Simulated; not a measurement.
# Ho2Ag2Sn2, r2SCAN: a self-consistent calculation at fixed positions

Program: an electronic-structure code (development build), plane waves with its own PAW datasets. The cell is disordered. It was generated, and needn't be a real material.

## Input

Lengths are in Å, energies in eV and positions fractional. Keys for the starting density, mixing and convergence are left out.

```yaml
crystal:
  lattice:
    - [5.126071, -0.303341, 0.041096]
    - [-0.770142, 5.625653, 0.394718]
    - [-0.094246, 0.144334, 5.019213]
  atoms:
    - { symbol: Ho, position: [0.10573, 0.589624, 0.225055] }
    - { symbol: Ho, position: [0.395902, 0.881678, 0.697921] }
    - { symbol: Ag, position: [0.951144, 0.144511, 0.59705] }
    - { symbol: Ag, position: [0.556406, 0.342787, 0.354887] }
    - { symbol: Sn, position: [0.142836, 0.110287, 0.096037] }
    - { symbol: Sn, position: [0.668237, 0.850257, 0.206514] }
kpoints:
  mp_grid: { grid: [4, 3, 4], shift: [0.0, 0.5, 0.5] }
magnetization:
  spin_polarized: false
scf:
  occupations: { method: fermi_dirac }
  lower_state_search: standard
hamiltonian:
  pseudopotentials: { kind: paw }
  xc: r2scan
basis:
  ecutwfc: 500
```

## Result

- Free energy: -49939.6803 eV per cell, -8323.2800 eV per atom (its zero depends on the PAW datasets)
- Energy extrapolated to zero smearing: -49939.3007 eV per cell
- Valence electrons: 108
- k-points at the start of the run: 24
- Spin: not polarised

Electrons near each atom are the smooth valence density's integral over a sphere (radii in Å: Ho 1.40, Ag 1.40, Sn 1.40). The spheres may overlap, only waves up to 11 Å⁻¹ are summed, and the values aren't ionic charges.

| Atom | Electrons |
|---|---|
| Ho 1 | 19.14 |
| Ho 2 | 19.10 |
| Ag 3 | 18.24 |
| Ag 4 | 18.22 |
| Sn 5 | 12.62 |
| Sn 6 | 12.59 |

Long-wave Fourier components of the smooth valence density, as its integral over the cell times exp(-iG·r), in electrons:

| h k l | d, Å | Re | Im |
|---|---|---|---|
| 0 1 0 | 5.557 | 15.0 | -3.37 |
| 1 0 0 | 5.039 | 1.55 | -9.79 |
| 0 0 1 | 4.997 | -13.8 | -21.5 |
| 1 -1 0 | 4.152 | -9.17 | 9.75 |
| 0 1 1 | 3.915 | -0.97 | 37.8 |
| 1 0 1 | 3.561 | 10.8 | -12.7 |
| 0 1 -1 | 3.544 | 0.17 | -13.3 |
| 1 0 -1 | 3.535 | 1.84 | -5.16 |
| 1 1 0 | 3.419 | 5.69 | -8.51 |
| 1 -1 -1 | 3.307 | 15.4 | 5.72 |
| 1 -1 1 | 3.091 | -5.69 | -8.90 |
| 1 1 1 | 2.913 | 14.4 | 8.97 |
| 0 2 0 | 2.779 | -1.98 | 0.78 |
| 1 1 -1 | 2.739 | -45.4 | -6.33 |

This state isn't known to be the ground state.
